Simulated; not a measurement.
# Dy2Ag4VIn, PBEsol: a self-consistent calculation at fixed positions

Program: an electronic-structure code (development build), plane waves with its own PAW datasets. The cell is a crystal's, with a point defect. It was generated, and needn't be a real material.

## Input

Lengths are in Å, energies in eV and positions fractional. Keys for the starting density, mixing and convergence are left out.

```yaml
crystal:
  lattice:
    - [-3.241441, 0.012655, 3.268083]
    - [3.27899, 0.017559, 3.305632]
    - [0.004904, 6.617704, 0.030214]
  atoms:
    - { symbol: Dy, position: [0.004405, 0.990616, 0.004] }
    - { symbol: Dy, position: [0.502718, 0.496891, 0.507941] }
    - { symbol: Ag, position: [0.010578, 0.501186, 0.244241] }
    - { symbol: Ag, position: [0.507318, 0.990484, 0.755358] }
    - { symbol: Ag, position: [0.005734, 0.50178, 0.74467] }
    - { symbol: Ag, position: [0.508355, 0.981336, 0.254558] }
    - { symbol: V, position: [0.996362, 0.998959, 0.499074] }
    - { symbol: In, position: [0.507334, 0.488102, 0.989073] }
kpoints:
  mp_grid: { grid: [4, 4, 3], shift: [0.0, 0.0, 0.0] }
magnetization:
  spin_polarized: false
scf:
  occupations: { method: fermi_dirac }
  lower_state_search: "off"
hamiltonian:
  pseudopotentials: { kind: paw }
  xc: pbesol
basis:
  ecutwfc: 420
```

## Result

- Free energy: -59484.7577 eV per cell, -7435.5947 eV per atom (its zero depends on the PAW datasets)
- Energy extrapolated to zero smearing: -59483.9386 eV per cell
- Valence electrons: 142
- k-points at the start of the run: 26
- Spin: not polarised

Electrons near each atom are the smooth valence density's integral over a sphere (radii in Å: Dy 1.40, Ag 1.40, V 1.40, In 1.40). The spheres may overlap, only waves up to 11 Å⁻¹ are summed, and the values aren't ionic charges.

| Atom | Electrons |
|---|---|
| Dy 1 | 18.15 |
| Dy 2 | 18.15 |
| Ag 3 | 18.30 |
| Ag 4 | 18.33 |
| Ag 5 | 18.34 |
| Ag 6 | 18.30 |
| V 7 | 11.94 |
| In 8 | 11.69 |

Long-wave Fourier components of the smooth valence density, as its integral over the cell times exp(-iG·r), in electrons:

| h k l | d, Å | Re | Im |
|---|---|---|---|
| 0 0 1 | 6.617 | -0.19 | 1.15 |
| 0 1 0 | 4.656 | 0.34 | 3.05 |
| 1 0 0 | 4.603 | 0.48 | 0.47 |
| 0 1 1 | 3.821 | 11.6 | -1.33 |
| 0 1 -1 | 3.795 | 9.83 | 2.09 |
| 1 0 1 | 3.788 | 10.2 | -2.24 |
| 1 0 -1 | 3.769 | 11.0 | 1.28 |
| 0 0 2 | 3.309 | -9.81 | -1.01 |
| 1 1 0 | 3.287 | -9.65 | 1.53 |
| 1 -1 0 | 3.260 | -9.51 | 2.30 |
| 1 1 1 | 2.954 | -1.15 | 1.10 |
| 1 1 -1 | 2.933 | -0.54 | -0.37 |
| 1 -1 -1 | 2.926 | -2.20 | -2.29 |
| 1 -1 1 | 2.923 | 0.34 | -1.00 |

This state isn't known to be the ground state.
